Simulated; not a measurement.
# Rb2CuO2Br2, r2SCAN +U: a self-consistent calculation at fixed positions

Program: an electronic-structure code (development build), plane waves with its own PAW datasets. The cell is a known structure type with other elements put in, at an estimated volume. It was generated, and needn't be a real material.

## Input

Lengths are in Å, energies in eV and positions fractional. Keys for the starting density, mixing and convergence are left out.

```yaml
crystal:
  lattice:
    - [0.0, 4.21199492, 0.0]
    - [4.21199492, 0.0, 0.0]
    - [2.10599796, 2.10599796, -8.27458441]
  atoms:
    - { symbol: Rb, position: [0.3922, 0.3922, 0.2156] }
    - { symbol: Rb, position: [0.6078, 0.6078, 0.7844] }
    - { symbol: Cu, position: [0.0, 0.0, 0.0], spin: 1.0 }
    - { symbol: O, position: [0.5, 0.0, 0.0] }
    - { symbol: O, position: [0.0, 0.5, 0.0] }
    - { symbol: Br, position: [0.1832, 0.1832, 0.6336] }
    - { symbol: Br, position: [0.8168, 0.8168, 0.3664] }
kpoints:
  mp_grid: { grid: [5, 5, 2], shift: [0.5, 0.5, 0.5] }
magnetization:
  spin_polarized: true
scf:
  occupations: { method: fermi_dirac, width: 0.1154 }
hamiltonian:
  pseudopotentials: { kind: paw }
  xc: r2scan
  hubbard:
    projectors: all-electron-ortho-atomic
    sites: [{ species: Cu, l: d, u_eff: 5.47 }]
basis:
  ecutwfc: 500
```

## Result

- Free energy: -19909.4163 eV per cell, -2844.2023 eV per atom (its zero depends on the PAW datasets)
- Energy extrapolated to zero smearing: -19909.3190 eV per cell
- Valence electrons: 63
- k-points at the start of the run: 25 (the crystal's symmetry wasn't imposed)
- Spin: collinear
- Total spin moment of the cell: about 2.8 μB

Electrons near each atom are the smooth valence density's integral over a sphere (radii in Å: Rb 1.40, Cu 1.40, O 0.95, Br 1.40). The spheres may overlap, only waves up to 11 Å⁻¹ are summed, and the values aren't ionic charges. The spin moments are the program's own, from other spheres that don't overlap.

| Atom | Electrons | Spin moment, μB |
|---|---|---|
| Rb 1 | 7.51 | 0.02 |
| Rb 2 | 7.51 | 0.02 |
| Cu 3 | 18.28 | 0.72 |
| O 4 | 5.48 | 0.73 |
| O 5 | 5.44 | 0.85 |
| Br 6 | 6.05 | 0.17 |
| Br 7 | 6.05 | 0.17 |

Eigenvalues of the Hubbard occupation matrices (spin up; spin down):

- Cu 3 3d: 0.99 0.99 1.00 1.00 1.00; 0.35 0.99 0.99 0.99 1.00

Long-wave Fourier components of the smooth valence density, as its integral over the cell times exp(-iG·r), in electrons:

| h k l | d, Å | Re | Im |
|---|---|---|---|
| 0 0 1 | 8.275 | 24.7 | 0.00 |
| 0 0 2 | 4.137 | 14.9 | 0.00 |
| 0 1 1 | 4.082 | 10.8 | 0.00 |
| 1 0 1 | 4.082 | 10.7 | 0.00 |
| 0 1 0 | 4.082 | 10.8 | 0.00 |
| 1 0 0 | 4.082 | 10.7 | 0.00 |
| 0 1 2 | 3.348 | 12.7 | 0.00 |
| 1 0 2 | 3.348 | 12.6 | 0.00 |
| 0 1 -1 | 3.348 | 12.7 | 0.00 |
| 1 0 -1 | 3.348 | 12.6 | 0.00 |
| 1 -1 0 | 2.978 | 19.4 | 0.00 |
| 1 1 1 | 2.978 | 19.5 | 0.00 |
| 1 1 2 | 2.802 | 3.87 | 0.00 |
| 1 -1 1 | 2.802 | 3.87 | 0.00 |

This state isn't known to be the ground state.
